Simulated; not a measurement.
# Te2I2Bi2H4S2, PBE: a self-consistent calculation at fixed positions

Program: an electronic-structure code (development build), plane waves with its own PAW datasets. The cell is a stack of two films. It was generated, and needn't be a real material.

## Input

Lengths are in Å, energies in eV and positions fractional. Keys for the starting density, mixing and convergence are left out.

```yaml
crystal:
  lattice:
    - [4.18185, 0.062198, -0.004646]
    - [-2.144789, -3.679243, 0.078645]
    - [-0.023136, -0.438898, 21.200353]
  atoms:
    - { symbol: Te, position: [0.390947, 0.586081, 0.074205] }
    - { symbol: Te, position: [0.437099, 0.583227, 0.432619] }
    - { symbol: I, position: [0.767436, 0.270035, 0.167163] }
    - { symbol: I, position: [0.846369, 0.258243, 0.534361] }
    - { symbol: Bi, position: [0.062286, 0.90455, 0.265811] }
    - { symbol: Bi, position: [0.094869, 0.908306, 0.621111] }
    - { symbol: H, position: [0.260691, 0.569158, 0.818849] }
    - { symbol: H, position: [0.53076, 0.314875, 0.959694] }
    - { symbol: H, position: [0.6451, 0.342428, 0.760441] }
    - { symbol: H, position: [0.847346, 0.837989, 0.88623] }
    - { symbol: S, position: [0.879191, 0.843834, 0.77806] }
    - { symbol: S, position: [0.151332, 0.526231, 0.93763] }
kpoints:
  mp_grid: { grid: [5, 5, 1], shift: [0.5, 0.0, 0.0] }
magnetization:
  spin_polarized: false
scf:
  occupations: { method: fermi_dirac }
  lower_state_search: "off"
hamiltonian:
  pseudopotentials: { kind: paw }
  xc: pbe
basis:
  ecutwfc: 420
```

## Result

- Free energy: -55635.4369 eV per cell, -4636.2864 eV per atom (its zero depends on the PAW datasets)
- Energy extrapolated to zero smearing: -55635.3404 eV per cell
- Valence electrons: 112
- k-points at the start of the run: 13
- Spin: not polarised

Electrons near each atom are the smooth valence density's integral over a sphere (radii in Å: Te 1.40, I 1.40, Bi 1.40, H 0.66, S 1.32). The spheres may overlap, only waves up to 11 Å⁻¹ are summed, and the values aren't ionic charges.

| Atom | Electrons |
|---|---|
| Te 1 | 13.93 |
| Te 2 | 13.94 |
| I 3 | 14.98 |
| I 4 | 15.02 |
| Bi 5 | 12.65 |
| Bi 6 | 12.73 |
| H 7 | 0.41 |
| H 8 | 0.41 |
| H 9 | 0.45 |
| H 10 | 0.39 |
| S 11 | 4.88 |
| S 12 | 4.84 |

Long-wave Fourier components of the smooth valence density, as its integral over the cell times exp(-iG·r), in electrons:

| h k l | d, Å | Re | Im |
|---|---|---|---|
| 0 0 1 | 21.186 | -11.8 | -18.2 |
| 0 0 2 | 10.593 | 10.7 | -24.5 |
| 0 0 3 | 7.062 | -18.2 | 4.43 |
| 0 0 4 | 5.297 | -0.26 | -2.08 |
| 0 0 5 | 4.237 | 3.79 | -5.63 |
| 1 -1 0 | 3.674 | -1.23 | 9.12 |
| 0 1 0 | 3.645 | -7.35 | 1.35 |
| 1 -1 -1 | 3.633 | -8.00 | 0.50 |
| 0 1 1 | 3.617 | -13.1 | 8.95 |
| 1 -1 1 | 3.606 | 1.75 | 7.15 |
| 1 0 0 | 3.581 | 9.25 | 1.28 |
| 0 1 -1 | 3.567 | -5.19 | -4.36 |
| 1 0 1 | 3.542 | -6.96 | 3.99 |
| 0 0 6 | 3.531 | -17.5 | 11.2 |

This state isn't known to be the ground state.
